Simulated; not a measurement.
# Pd3ErBLi4Cl4, PBE: a self-consistent calculation at fixed positions

Program: an electronic-structure code (development build), plane waves with its own PAW datasets. The cell is a stack of two films. It was generated, and needn't be a real material.

## Input

Lengths are in Å, energies in eV and positions fractional. Keys for the starting density, mixing and convergence are left out.

```yaml
crystal:
  lattice:
    - [5.3803, -0.039858, -0.024981]
    - [0.028184, -3.795449, 0.029649]
    - [-0.045912, -0.077063, 9.843834]
  atoms:
    - { symbol: Pd, position: [0.434554, 0.499389, 0.068751] }
    - { symbol: Pd, position: [0.664926, 0.02832, 0.227107] }
    - { symbol: Pd, position: [0.162451, 0.969803, 0.240663] }
    - { symbol: Er, position: [0.957754, 0.520567, 0.094533] }
    - { symbol: B, position: [0.419794, 0.008789, 0.060593] }
    - { symbol: Li, position: [0.413807, 0.479442, 0.410901] }
    - { symbol: Li, position: [0.930892, 0.000727, 0.595788] }
    - { symbol: Li, position: [0.42723, 0.487237, 0.758992] }
    - { symbol: Li, position: [0.916824, 0.919753, 0.902423] }
    - { symbol: Cl, position: [0.934812, 0.450538, 0.419572] }
    - { symbol: Cl, position: [0.40486, 0.972536, 0.593791] }
    - { symbol: Cl, position: [0.912544, 0.515509, 0.706471] }
    - { symbol: Cl, position: [0.395161, 0.924884, 0.888643] }
kpoints:
  mp_grid: { grid: [4, 5, 2], shift: [0.5, 0.0, 0.0] }
magnetization:
  spin_polarized: false
scf:
  occupations: { method: fermi_dirac }
  lower_state_search: "off"
hamiltonian:
  pseudopotentials: { kind: paw }
  xc: pbe
basis:
  ecutwfc: 420
```

## Result

- Free energy: -38303.9430 eV per cell, -2946.4572 eV per atom (its zero depends on the PAW datasets)
- Energy extrapolated to zero smearing: -38303.6235 eV per cell
- Valence electrons: 119
- k-points at the start of the run: 20
- Spin: not polarised

Electrons near each atom are the smooth valence density's integral over a sphere (radii in Å: Pd 1.40, Er 1.40, B 1.15, Li 1.40, Cl 1.28). The spheres may overlap, only waves up to 11 Å⁻¹ are summed, and the values aren't ionic charges.

| Atom | Electrons |
|---|---|
| Pd 1 | 18.10 |
| Pd 2 | 17.49 |
| Pd 3 | 17.48 |
| Er 4 | 20.43 |
| B 5 | 3.86 |
| Li 6 | 2.60 |
| Li 7 | 3.14 |
| Li 8 | 3.03 |
| Li 9 | 2.73 |
| Cl 10 | 6.24 |
| Cl 11 | 6.27 |
| Cl 12 | 6.31 |
| Cl 13 | 6.63 |

Long-wave Fourier components of the smooth valence density, as its integral over the cell times exp(-iG·r), in electrons:

| h k l | d, Å | Re | Im |
|---|---|---|---|
| 0 0 1 | 9.843 | 28.8 | -38.8 |
| 1 0 0 | 5.380 | 2.99 | -3.81 |
| 0 0 2 | 4.921 | -9.77 | -32.1 |
| 1 0 -1 | 4.739 | -4.96 | 2.60 |
| 1 0 1 | 4.702 | -2.84 | -8.21 |
| 0 1 0 | 3.795 | -2.19 | 4.57 |
| 1 0 -2 | 3.648 | -6.43 | 0.18 |
| 1 0 2 | 3.614 | -1.95 | -7.10 |
| 0 1 1 | 3.560 | -17.5 | -3.81 |
| 0 1 -1 | 3.522 | -13.5 | 12.2 |
| 0 0 3 | 3.281 | -5.48 | -4.49 |
| 1 1 0 | 3.123 | -5.88 | -0.91 |
| 1 -1 0 | 3.079 | -14.0 | -6.43 |
| 0 1 2 | 3.028 | -28.4 | 13.6 |

This state isn't known to be the ground state.
